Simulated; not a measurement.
# Zn3Cl, r2SCAN: a self-consistent calculation at fixed positions

Program: an electronic-structure code (development build), plane waves with its own PAW datasets. The cell is a known structure type with other elements put in, then strained and with its atoms displaced. It was generated, and needn't be a real material.

## Input

Lengths are in Å, energies in eV and positions fractional. Keys for the starting density, mixing and convergence are left out.

```yaml
crystal:
  lattice:
    - [4.063453, -0.02925, 0.029652]
    - [-0.02925, 3.941451, 0.025317]
    - [0.029652, 0.025317, 4.018624]
  atoms:
    - { symbol: Zn, position: [0.013816, 0.505075, 0.504636] }
    - { symbol: Zn, position: [0.543939, 0.032187, 0.445438] }
    - { symbol: Zn, position: [0.451513, 0.547627, 0.942259] }
    - { symbol: Cl, position: [0.960745, 0.012702, 0.998196] }
kpoints:
  mp_grid: { grid: [5, 5, 5], shift: [0.5, 0.5, 0.0] }
magnetization:
  spin_polarized: false
scf:
  occupations: { method: methfessel_paxton, width: 0.1198 }
  lower_state_search: "off"
hamiltonian:
  pseudopotentials: { kind: paw }
  xc: r2scan
basis:
  ecutwfc: 500
```

## Result

- Free energy: -11059.3199 eV per cell, -2764.8300 eV per atom (its zero depends on the PAW datasets)
- Energy extrapolated to zero smearing: -11059.3204 eV per cell
- Valence electrons: 43
- k-points at the start of the run: 63
- Spin: not polarised

Electrons near each atom are the smooth valence density's integral over a sphere (radii in Å: Zn 1.40, Cl 1.28). The spheres may overlap, only waves up to 11 Å⁻¹ are summed, and the values aren't ionic charges.

| Atom | Electrons |
|---|---|
| Zn 1 | 11.12 |
| Zn 2 | 11.12 |
| Zn 3 | 11.13 |
| Cl 4 | 6.29 |

Long-wave Fourier components of the smooth valence density, as its integral over the cell times exp(-iG·r), in electrons:

| h k l | d, Å | Re | Im |
|---|---|---|---|
| 1 0 0 | 4.063 | -4.35 | 0.02 |
| 0 0 1 | 4.018 | -5.04 | 0.54 |
| 0 1 0 | 3.941 | -4.76 | 0.82 |
| 1 0 1 | 2.878 | -3.18 | -2.75 |
| 1 -1 0 | 2.850 | -6.48 | 6.76 |
| 1 0 -1 | 2.836 | -6.44 | -3.03 |
| 0 1 1 | 2.832 | -4.82 | -2.38 |
| 1 1 0 | 2.808 | -3.95 | 5.27 |
| 0 1 -1 | 2.796 | -2.01 | 8.86 |
| 1 -1 1 | 2.326 | 20.3 | 7.94 |
| 1 -1 -1 | 2.323 | 22.8 | -0.64 |
| 1 1 1 | 2.323 | 23.1 | 0.96 |
| 1 1 -1 | 2.281 | 20.6 | -7.89 |
| 2 0 0 | 2.031 | 18.5 | -0.07 |

This state isn't known to be the ground state.
